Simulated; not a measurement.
# Ba4Zn2P4, r2SCAN with spin-orbit coupling: a self-consistent calculation at fixed positions

Program: an electronic-structure code (development build), plane waves with its own PAW datasets. The cell is strained, with displaced atoms. It was generated, and needn't be a real material.

## Input

Lengths are in Å, energies in eV and positions fractional. Keys for the starting density, mixing and convergence are left out.

```yaml
crystal:
  lattice:
    - [0.010682, 0.035275, 6.237955]
    - [7.041217, -0.062404, 0.011303]
    - [3.454729, 6.242754, -3.077118]
  atoms:
    - { symbol: Ba, position: [0.368772, 0.827584, 0.736603] }
    - { symbol: Ba, position: [0.647472, 0.149305, 0.287123] }
    - { symbol: Ba, position: [0.143701, 0.54769, 0.241704] }
    - { symbol: Ba, position: [0.860006, 0.422231, 0.715956] }
    - { symbol: Zn, position: [0.245914, 0.994818, 0.991374] }
    - { symbol: Zn, position: [0.755168, 0.994815, 0.967186] }
    - { symbol: P, position: [0.096549, 0.092105, 0.205873] }
    - { symbol: P, position: [0.849035, 0.915883, 0.754377] }
    - { symbol: P, position: [0.414163, 0.302942, 0.811448] }
    - { symbol: P, position: [0.588471, 0.71772, 0.241005] }
kpoints:
  mp_grid: { grid: [3, 3, 3], shift: [0.0, 0.5, 0.0] }
magnetization:
  noncollinear: true
  spin_orbit: true
scf:
  occupations: { method: methfessel_paxton, width: 0.0284 }
hamiltonian:
  pseudopotentials: { kind: paw_fr }
  xc: r2scan
basis:
  ecutwfc: 500
```

## Result

- Free energy: -33496.2546 eV per cell, -3349.6255 eV per atom (its zero depends on the PAW datasets)
- Energy extrapolated to zero smearing: -33496.2546 eV per cell
- Valence electrons: 84
- k-points at the start of the run: 14
- Spin: spinor wavefunctions, with every site's spin moment under 0.01 μB

Electrons near each atom are the smooth valence density's integral over a sphere (radii in Å: Ba 1.40, Zn 1.40, P 1.39). The spheres may overlap, only waves up to 11 Å⁻¹ are summed, and the values aren't ionic charges.

| Atom | Electrons |
|---|---|
| Ba 1 | 7.40 |
| Ba 2 | 7.44 |
| Ba 3 | 7.39 |
| Ba 4 | 7.43 |
| Zn 5 | 11.46 |
| Zn 6 | 11.52 |
| P 7 | 4.53 |
| P 8 | 4.67 |
| P 9 | 4.51 |
| P 10 | 4.54 |

Long-wave Fourier components of the smooth valence density, as its integral over the cell times exp(-iG·r), in electrons:

| h k l | d, Å | Re | Im |
|---|---|---|---|
| 0 0 1 | 6.290 | 21.1 | 2.64 |
| 0 1 0 | 6.193 | 20.8 | -0.09 |
| 0 1 1 | 6.096 | 18.2 | 2.95 |
| 1 0 0 | 5.614 | -0.80 | 1.38 |
| 1 0 -1 | 5.563 | 3.96 | -2.52 |
| 1 1 0 | 4.677 | 0.69 | 0.14 |
| 1 -1 -1 | 4.661 | -0.09 | 0.04 |
| 1 -1 0 | 3.783 | -8.01 | 3.41 |
| 1 1 -1 | 3.760 | -6.10 | -0.09 |
| 1 1 1 | 3.747 | 6.51 | 1.24 |
| 1 -1 -2 | 3.708 | 10.5 | -5.73 |
| 0 1 -1 | 3.633 | 20.4 | -1.75 |
| 0 1 2 | 3.574 | 20.4 | 5.83 |
| 0 2 1 | 3.520 | -3.58 | 1.63 |

This state isn't known to be the ground state.
